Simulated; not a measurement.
# Sb2Ca4, PBE0: a self-consistent calculation at fixed positions

Program: an electronic-structure code (development build), plane waves with its own PAW datasets. The cell matches entry 2106328 of the Crystallography Open Database, at 0.975 times its volume per atom.

## Input

Lengths are in Å, energies in eV and positions fractional. Keys for the starting density, mixing and convergence are left out.

```yaml
crystal:
  lattice:
    - [0.0, 4.651062, 0.0]
    - [4.651062, 0.0, 0.0]
    - [2.325531, 2.325531, -8.126962]
  atoms:
    - { symbol: Sb, position: [0.1322, 0.1322, 0.7356] }
    - { symbol: Ca, position: [0.658, 0.658, 0.684] }
    - { symbol: Ca, position: [0.3238, 0.3238, 0.3524] }
    - { symbol: Ca, position: [0.5, 0.0, 0.0] }
    - { symbol: Ca, position: [0.0, 0.5, 0.0] }
    - { symbol: Sb, position: [0.8549, 0.8549, 0.2902] }
kpoints:
  mp_grid: { grid: [3, 3, 1], shift: [0, 0, 0] }
magnetization:
  spin_polarized: false
scf:
  occupations: { method: fermi_dirac }
hamiltonian:
  pseudopotentials: { kind: paw }
  xc: pbe0
basis:
  ecutwfc: 420
```

## Result

The hybrid ran on the mesh above. Its free energy and density were then corrected to a 4×4×3 mesh, by adding the change that a PBE run showed between the two meshes.

- Free energy: -20253.0888 eV per cell, -3375.5148 eV per atom (its zero depends on the PAW datasets)
- Valence electrons: 70
- k-points at the start of the run: 4
- Spin: not polarised

Electrons near each atom are the smooth valence density's integral over a sphere (radii in Å: Sb 1.40, Ca 1.40). The spheres may overlap, only waves up to 11 Å⁻¹ are summed, and the values aren't ionic charges.

| Atom | Electrons |
|---|---|
| Sb 1 | 13.30 |
| Ca 2 | 8.38 |
| Ca 3 | 8.35 |
| Ca 4 | 8.49 |
| Ca 5 | 8.49 |
| Sb 6 | 13.23 |

Long-wave Fourier components of the smooth valence density, as the integral over the cell of the density times exp(-iG·r), in electrons:

| h k l | d, Å | Re | Im |
|---|---|---|---|
| 0 0 1 | 8.127 | 4.32 | 1.39 |
| 0 1 0 | 4.472 | 7.64 | 0.20 |
| 0 1 1 | 4.472 | 7.65 | -0.20 |
| 1 0 0 | 4.472 | 7.64 | 0.20 |
| 1 0 1 | 4.472 | 7.65 | -0.20 |
| 0 0 2 | 4.064 | -13.3 | 4.95 |
| 0 1 2 | 3.529 | -5.16 | -0.03 |
| 0 1 -1 | 3.529 | -5.17 | 0.02 |
| 1 0 2 | 3.529 | -5.16 | -0.03 |
| 1 0 -1 | 3.529 | -5.17 | 0.02 |
| 1 1 1 | 3.289 | 19.4 | 0.00 |
| 1 -1 0 | 3.289 | 19.4 | 0.00 |
| 1 1 0 | 3.049 | -19.9 | -0.93 |
| 1 1 2 | 3.049 | -19.9 | 0.93 |

This state isn't known to be the ground state.
